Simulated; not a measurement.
# Ru4Se8, r2SCAN: a self-consistent calculation at fixed positions

Program: an electronic-structure code (development build), plane waves with its own PAW datasets. The cell is disordered. It was generated, and needn't be a real material.

## Input

Lengths are in Å, energies in eV and positions fractional. Keys for the starting density, mixing and convergence are left out.

```yaml
crystal:
  lattice:
    - [5.943597, -0.400678, 0.754437]
    - [0.329304, 5.463718, -0.059709]
    - [-0.012401, -0.629265, 6.897784]
  atoms:
    - { symbol: Ru, position: [0.933048, 0.498187, 0.289848] }
    - { symbol: Ru, position: [0.650563, 0.498643, 0.662259] }
    - { symbol: Ru, position: [0.473771, 0.997437, 0.70276] }
    - { symbol: Ru, position: [0.675541, 0.18369, 0.039482] }
    - { symbol: Se, position: [0.195089, 0.600216, 0.716036] }
    - { symbol: Se, position: [0.433576, 0.689038, 0.378014] }
    - { symbol: Se, position: [0.396439, 0.56503, 0.017924] }
    - { symbol: Se, position: [0.392634, 0.228946, 0.387636] }
    - { symbol: Se, position: [0.761362, 0.989319, 0.366322] }
    - { symbol: Se, position: [0.01568, 0.190972, 0.604225] }
    - { symbol: Se, position: [0.160518, 0.915906, 0.20371] }
    - { symbol: Se, position: [0.127361, 0.213738, 0.94948] }
kpoints:
  mp_grid: { grid: [3, 4, 3], shift: [0.0, 0.0, 0.5] }
magnetization:
  spin_polarized: false
scf:
  occupations: { method: fermi_dirac }
  lower_state_search: "off"
hamiltonian:
  pseudopotentials: { kind: paw }
  xc: r2scan
basis:
  ecutwfc: 500
```

## Result

- Free energy: -67373.8988 eV per cell, -5614.4916 eV per atom (its zero depends on the PAW datasets)
- Energy extrapolated to zero smearing: -67373.6793 eV per cell
- Valence electrons: 192
- k-points at the start of the run: 19
- Spin: not polarised

Electrons near each atom are the smooth valence density's integral over a sphere (radii in Å: Ru 1.40, Se 1.40). The spheres may overlap, only waves up to 11 Å⁻¹ are summed, and the values aren't ionic charges.

| Atom | Electrons |
|---|---|
| Ru 1 | 14.80 |
| Ru 2 | 14.85 |
| Ru 3 | 14.94 |
| Ru 4 | 14.83 |
| Se 5 | 15.09 |
| Se 6 | 15.24 |
| Se 7 | 15.15 |
| Se 8 | 15.21 |
| Se 9 | 15.20 |
| Se 10 | 15.12 |
| Se 11 | 15.25 |
| Se 12 | 15.13 |

Long-wave Fourier components of the smooth valence density, as its integral over the cell times exp(-iG·r), in electrons:

| h k l | d, Å | Re | Im |
|---|---|---|---|
| 0 0 1 | 6.833 | -14.8 | -9.81 |
| 1 0 0 | 5.954 | -13.4 | -19.0 |
| 0 1 0 | 5.446 | -1.39 | -18.1 |
| 1 0 1 | 4.807 | 10.2 | -14.6 |
| 0 1 -1 | 4.486 | -11.4 | 3.68 |
| 1 0 -1 | 4.226 | -2.03 | -6.30 |
| 0 1 1 | 4.062 | 5.08 | -18.1 |
| 1 1 0 | 4.028 | 15.6 | -8.43 |
| 1 -1 0 | 4.009 | -7.21 | 20.5 |
| 1 -1 1 | 3.731 | -10.6 | -1.64 |
| 1 1 1 | 3.489 | 23.7 | -0.66 |
| 1 1 -1 | 3.451 | 4.97 | 10.0 |
| 0 0 2 | 3.416 | -9.28 | 0.98 |
| 1 -1 -1 | 3.237 | 9.31 | 1.51 |

This state isn't known to be the ground state.
